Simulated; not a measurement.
# Sr2N4C2, r2SCAN: a self-consistent calculation at fixed positions

Program: an electronic-structure code (development build), plane waves with its own PAW datasets. The cell is strained, with displaced atoms. It was generated, and needn't be a real material.

## Input

Lengths are in Å, energies in eV and positions fractional. Keys for the starting density, mixing and convergence are left out.

```yaml
crystal:
  lattice:
    - [5.720314, 3.22799, 0.025332]
    - [-1.933581, 3.274425, -0.027382]
    - [-1.886945, 1.078533, 4.821822]
  atoms:
    - { symbol: Sr, position: [0.241183, 0.253346, 0.505729] }
    - { symbol: Sr, position: [0.748406, 0.750854, 0.500324] }
    - { symbol: "N", position: [0.045458, 0.867247, 0.252397] }
    - { symbol: "N", position: [0.539635, 0.382934, 0.249235] }
    - { symbol: "N", position: [0.459432, 0.623443, 0.760724] }
    - { symbol: "N", position: [0.963578, 0.128355, 0.750318] }
    - { symbol: C, position: [0.003043, 0.998484, 0.000735] }
    - { symbol: C, position: [0.501304, 0.490993, 0.999228] }
kpoints:
  mp_grid: { grid: [3, 5, 4], shift: [0.5, 0.5, 0.5] }
magnetization:
  spin_polarized: false
scf:
  occupations: { method: gaussian, width: 0.0576 }
  lower_state_search: "off"
hamiltonian:
  pseudopotentials: { kind: paw }
  xc: r2scan
basis:
  ecutwfc: 500
```

## Result

- Free energy: -9159.8808 eV per cell, -1144.9851 eV per atom (its zero depends on the PAW datasets)
- Energy extrapolated to zero smearing: -9159.8808 eV per cell
- Valence electrons: 48
- k-points at the start of the run: 30
- Spin: not polarised

Electrons near each atom are the smooth valence density's integral over a sphere (radii in Å: Sr 1.40, N 1.02, C 1.06). The spheres may overlap, only waves up to 11 Å⁻¹ are summed, and the values aren't ionic charges.

| Atom | Electrons |
|---|---|
| Sr 1 | 8.18 |
| Sr 2 | 8.16 |
| N 3 | 5.43 |
| N 4 | 5.45 |
| N 5 | 5.57 |
| N 6 | 5.46 |
| C 7 | 5.35 |
| C 8 | 5.60 |

Long-wave Fourier components of the smooth valence density, as the integral over the cell of the density times exp(-iG·r), in electrons:

| h k l | d, Å | Re | Im |
|---|---|---|---|
| 1 0 0 | 6.415 | 0.31 | -0.32 |
| 0 0 1 | 4.839 | -7.91 | 0.23 |
| 1 0 -1 | 4.334 | -0.84 | -0.18 |
| 0 1 0 | 3.556 | -0.47 | 0.07 |
| 0 1 1 | 3.522 | 0.39 | 0.18 |
| 1 0 1 | 3.519 | -0.42 | -0.01 |
| 1 -1 -1 | 3.224 | 7.51 | -0.75 |
| 2 0 0 | 3.208 | 7.53 | -1.10 |
| 1 1 0 | 3.189 | 7.30 | -0.32 |
| 1 -1 0 | 3.037 | 21.0 | 0.19 |
| 2 0 -1 | 2.983 | 20.5 | 0.62 |
| 1 1 1 | 2.966 | 20.8 | -0.17 |
| 2 -1 -1 | 2.497 | -0.49 | -0.65 |
| 0 1 -1 | 2.477 | -0.52 | -0.09 |

This state isn't known to be the ground state.
